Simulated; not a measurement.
# SO4Zn, revPBE0: a self-consistent calculation at fixed positions

Program: an electronic-structure code (development build), plane waves with its own PAW datasets. The cell is strained, with displaced atoms. It was generated, and needn't be a real material.

## Input

Lengths are in Å, energies in eV and positions fractional. Keys for the starting density, mixing and convergence are left out.

```yaml
crystal:
  lattice:
    - [-0.037345, 3.558003, 3.432188]
    - [3.612149, -0.111714, 3.506557]
    - [3.657433, 3.677657, -0.156998]
  atoms:
    - { symbol: S, position: [0.998267, 0.002322, 0.003899] }
    - { symbol: O, position: [0.883856, 0.858618, 0.878736] }
    - { symbol: O, position: [0.89682, 0.886352, 0.329971] }
    - { symbol: O, position: [0.325122, 0.944773, 0.855564] }
    - { symbol: O, position: [0.914417, 0.365013, 0.884642] }
    - { symbol: Zn, position: [0.769374, 0.742467, 0.727827] }
kpoints:
  mp_grid: { grid: [3, 3, 3], shift: [0, 0, 0] }
magnetization:
  spin_polarized: false
scf:
  occupations: { method: methfessel_paxton, width: 0.0586 }
hamiltonian:
  pseudopotentials: { kind: paw }
  xc: revpbe0
basis:
  ecutwfc: 420
```

## Result

The hybrid ran on the mesh above. Its free energy and density were then corrected to a 5×4×4 mesh, by adding the change that a revPBE run showed between the two meshes.

- Free energy: -6493.9120 eV per cell, -1082.3187 eV per atom (its zero depends on the PAW datasets)
- Valence electrons: 42
- k-points at the start of the run: 14
- Spin: not polarised

Electrons near each atom are the smooth valence density's integral over a sphere (radii in Å: S 1.32, O 0.95, Zn 1.40). The spheres may overlap, only waves up to 11 Å⁻¹ are summed, and the values aren't ionic charges.

| Atom | Electrons |
|---|---|
| S 1 | 10.48 |
| O 2 | 6.13 |
| O 3 | 6.20 |
| O 4 | 6.23 |
| O 5 | 6.10 |
| Zn 6 | 14.50 |

Long-wave Fourier components of the smooth valence density, as its integral over the cell times exp(-iG·r), in electrons:

| h k l | d, Å | Re | Im |
|---|---|---|---|
| 0 0 1 | 4.309 | 10.7 | 16.3 |
| 0 1 0 | 4.237 | 11.7 | 15.0 |
| 1 0 0 | 4.122 | 14.7 | 14.2 |
| 1 1 1 | 4.064 | 10.4 | -17.6 |
| 1 0 1 | 3.668 | -1.43 | 0.12 |
| 0 1 1 | 3.653 | -3.84 | -1.91 |
| 1 1 0 | 3.542 | -6.96 | 0.60 |
| 0 1 -1 | 2.634 | 9.06 | -1.44 |
| 1 1 2 | 2.590 | 9.20 | -0.68 |
| 1 -1 0 | 2.587 | 10.5 | -3.75 |
| 1 0 -1 | 2.572 | 9.32 | -1.94 |
| 1 2 1 | 2.514 | 8.73 | -0.65 |
| 2 1 1 | 2.470 | 8.65 | -3.64 |
| 1 0 2 | 2.250 | -1.31 | -0.66 |

This state isn't known to be the ground state.
